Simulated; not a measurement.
# I3CsGe, LDA with spin-orbit coupling: a self-consistent calculation at fixed positions

Program: an electronic-structure code (development build), plane waves with its own PAW datasets. The cell is strained, with displaced atoms. It was generated, and needn't be a real material.

## Input

Lengths are in Å, energies in eV and positions fractional. Keys for the starting density, mixing and convergence are left out.

```yaml
crystal:
  lattice:
    - [4.399374, 2.359529, 3.614827]
    - [-4.256162, 2.25259, 3.518555]
    - [-0.021005, -4.720093, 3.640349]
  atoms:
    - { symbol: I, position: [0.450646, 0.028228, 0.46785] }
    - { symbol: I, position: [0.578892, 0.518574, 0.008746] }
    - { symbol: I, position: [0.941482, 0.449861, 0.543645] }
    - { symbol: Cs, position: [0.974898, 0.035257, 0.976474] }
    - { symbol: Ge, position: [0.515503, 0.495715, 0.582413] }
kpoints:
  mp_grid: { grid: [3, 3, 3], shift: [0.0, 0.0, 0.0] }
magnetization:
  noncollinear: true
  spin_orbit: true
scf:
  occupations: { method: fermi_dirac }
hamiltonian:
  pseudopotentials: { kind: paw_fr }
  xc: lda
basis:
  ecutwfc: 420
```

## Result

- Free energy: -31804.7752 eV per cell, -6360.9550 eV per atom (its zero depends on the PAW datasets)
- Energy extrapolated to zero smearing: -31804.7752 eV per cell
- Valence electrons: 74
- k-points at the start of the run: 14
- Spin: spinor wavefunctions, with every site's spin moment under 0.01 μB

Electrons near each atom are the smooth valence density's integral over a sphere (radii in Å: I 1.40, Cs 1.40, Ge 1.40). The spheres may overlap, only waves up to 11 Å⁻¹ are summed, and the values aren't ionic charges.

| Atom | Electrons |
|---|---|
| I 1 | 15.06 |
| I 2 | 15.13 |
| I 3 | 15.14 |
| Cs 4 | 6.66 |
| Ge 5 | 12.65 |

Long-wave Fourier components of the smooth valence density, as its integral over the cell times exp(-iG·r), in electrons:

| h k l | d, Å | Re | Im |
|---|---|---|---|
| 1 0 0 | 6.154 | -19.2 | 10.1 |
| 0 1 0 | 5.950 | -20.1 | -7.18 |
| 0 0 1 | 5.940 | -18.2 | 7.27 |
| 1 0 1 | 4.394 | 1.37 | 7.05 |
| 0 1 1 | 4.347 | 2.15 | -3.27 |
| 1 -1 0 | 4.326 | 3.46 | -11.0 |
| 1 1 0 | 4.231 | 3.92 | -18.3 |
| 1 0 -1 | 4.163 | 6.00 | 3.80 |
| 0 1 -1 | 4.074 | 0.08 | 16.4 |
| 1 1 1 | 3.590 | 26.1 | 7.39 |
| 1 -1 -1 | 3.512 | 26.9 | 0.18 |
| 1 -1 1 | 3.482 | 25.3 | 8.08 |
| 1 1 -1 | 3.318 | 20.9 | -2.72 |
| 2 0 0 | 3.077 | 34.3 | 3.50 |

This state isn't known to be the ground state.
